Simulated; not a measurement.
# ZnTl3, PBE0: a self-consistent calculation at fixed positions

Program: an electronic-structure code (development build), plane waves with its own PAW datasets. The cell is a known structure type with other elements put in, then strained and with its atoms displaced. It was generated, and needn't be a real material.

## Input

Lengths are in Å, energies in eV and positions fractional. Keys for the starting density, mixing and convergence are left out.

```yaml
crystal:
  lattice:
    - [4.462406, -0.134552, 0.089719]
    - [-0.134552, 4.39437, -0.039623]
    - [0.089719, -0.039623, 4.482193]
  atoms:
    - { symbol: Zn, position: [0.001415, 0.014942, 0.007127] }
    - { symbol: Tl, position: [0.981389, 0.496013, 0.49777] }
    - { symbol: Tl, position: [0.497936, 0.998049, 0.50729] }
    - { symbol: Tl, position: [0.47401, 0.515116, 0.991304] }
kpoints:
  mp_grid: { grid: [3, 3, 3], shift: [0, 0, 0] }
magnetization:
  spin_polarized: false
scf:
  occupations: { method: gaussian, width: 0.2238 }
hamiltonian:
  pseudopotentials: { kind: paw }
  xc: pbe0
basis:
  ecutwfc: 420
```

## Result

The hybrid ran on the mesh above. Its free energy and density were then corrected to a 4×4×4 mesh, by adding the change that a PBE run showed between the two meshes.

- Free energy: -37651.7335 eV per cell, -9412.9334 eV per atom (its zero depends on the PAW datasets)
- Valence electrons: 51
- k-points at the start of the run: 14
- Spin: not polarised

Electrons near each atom are the smooth valence density's integral over a sphere (radii in Å: Zn 1.40, Tl 1.40). The spheres may overlap, only waves up to 11 Å⁻¹ are summed, and the values aren't ionic charges.

| Atom | Electrons |
|---|---|
| Zn 1 | 11.09 |
| Tl 2 | 11.40 |
| Tl 3 | 11.40 |
| Tl 4 | 11.39 |

Long-wave Fourier components of the smooth valence density, as its integral over the cell times exp(-iG·r), in electrons:

| h k l | d, Å | Re | Im |
|---|---|---|---|
| 0 0 1 | 4.479 | 0.51 | 0.37 |
| 1 0 0 | 4.454 | 0.59 | -0.65 |
| 0 1 0 | 4.388 | 0.56 | -0.16 |
| 1 -1 0 | 3.224 | 1.06 | 1.95 |
| 1 0 1 | 3.222 | 1.54 | -3.29 |
| 0 1 -1 | 3.160 | 1.46 | 0.32 |
| 0 1 1 | 3.110 | 1.34 | -0.38 |
| 1 0 -1 | 3.098 | 1.49 | -0.78 |
| 1 1 0 | 3.036 | 1.50 | -1.56 |
| 1 -1 1 | 2.668 | 25.6 | 2.54 |
| 1 -1 -1 | 2.568 | 24.6 | 2.86 |
| 1 1 1 | 2.531 | 24.2 | 0.32 |
| 1 1 -1 | 2.495 | 23.9 | 0.72 |
| 0 0 2 | 2.240 | 20.8 | -0.41 |

This state isn't known to be the ground state.
